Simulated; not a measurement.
# GaMn3N, PBE with spin-orbit coupling: a self-consistent calculation at fixed positions

Program: an electronic-structure code (development build), plane waves with its own PAW datasets. The cell is strained, with displaced atoms. It was generated, and needn't be a real material.

## Input

Lengths are in Å, energies in eV and positions fractional. Keys for the starting density, mixing and convergence are left out.

```yaml
crystal:
  lattice:
    - [3.943039, -0.004655, 0.02413]
    - [-0.004655, 3.948235, -0.054762]
    - [0.02413, -0.054762, 3.970521]
  atoms:
    - { symbol: Ga, position: [0.011508, 0.008827, 0.995102] }
    - { symbol: Mn, position: [0.993142, 0.50483, 0.494533] }
    - { symbol: Mn, position: [0.498344, 0.009176, 0.500543] }
    - { symbol: Mn, position: [0.507214, 0.483812, 0.003293] }
    - { symbol: "N", position: [0.510609, 0.496274, 0.509993] }
kpoints:
  mp_grid: { grid: [5, 5, 5], shift: [0.5, 0.0, 0.5] }
magnetization:
  noncollinear: true
  spin_orbit: true
scf:
  occupations: { method: fermi_dirac }
hamiltonian:
  pseudopotentials: { kind: paw_fr }
  xc: pbe
basis:
  ecutwfc: 420
```

## Result

- Free energy: -15864.4239 eV per cell, -3172.8848 eV per atom (its zero depends on the PAW datasets)
- Energy extrapolated to zero smearing: -15864.2744 eV per cell
- Valence electrons: 63
- k-points at the start of the run: 63
- Spin: spinor wavefunctions, with every site's spin moment under 0.01 μB

Electrons near each atom are the smooth valence density's integral over a sphere (radii in Å: Ga 1.40, Mn 1.40, N 1.02). The spheres may overlap, only waves up to 11 Å⁻¹ are summed, and the values aren't ionic charges.

| Atom | Electrons |
|---|---|
| Ga 1 | 12.03 |
| Mn 2 | 14.86 |
| Mn 3 | 14.85 |
| Mn 4 | 14.82 |
| N 5 | 5.10 |

Long-wave Fourier components of the smooth valence density, as the integral over the cell of the density times exp(-iG·r), in electrons:

| h k l | d, Å | Re | Im |
|---|---|---|---|
| 0 0 1 | 3.969 | -5.53 | -0.06 |
| 0 1 0 | 3.947 | -5.49 | -2.23 |
| 1 0 0 | 3.943 | -5.54 | 0.46 |
| 0 1 -1 | 2.838 | 1.90 | -1.82 |
| 1 0 1 | 2.814 | 1.88 | -0.83 |
| 1 -1 0 | 2.792 | 1.78 | -3.34 |
| 1 1 0 | 2.787 | 1.77 | -0.34 |
| 1 0 -1 | 2.780 | 1.80 | -0.62 |
| 0 1 1 | 2.761 | 1.89 | -0.49 |
| 1 -1 1 | 2.315 | 30.7 | 0.56 |
| 1 1 -1 | 2.292 | 30.5 | -1.16 |
| 1 1 1 | 2.269 | 30.3 | -0.19 |
| 1 -1 -1 | 2.254 | 30.1 | -0.41 |
| 0 0 2 | 1.985 | 31.1 | 0.31 |

A later search on this cell and these settings reached a state 216 meV per atom lower, so the state above isn't the ground state.
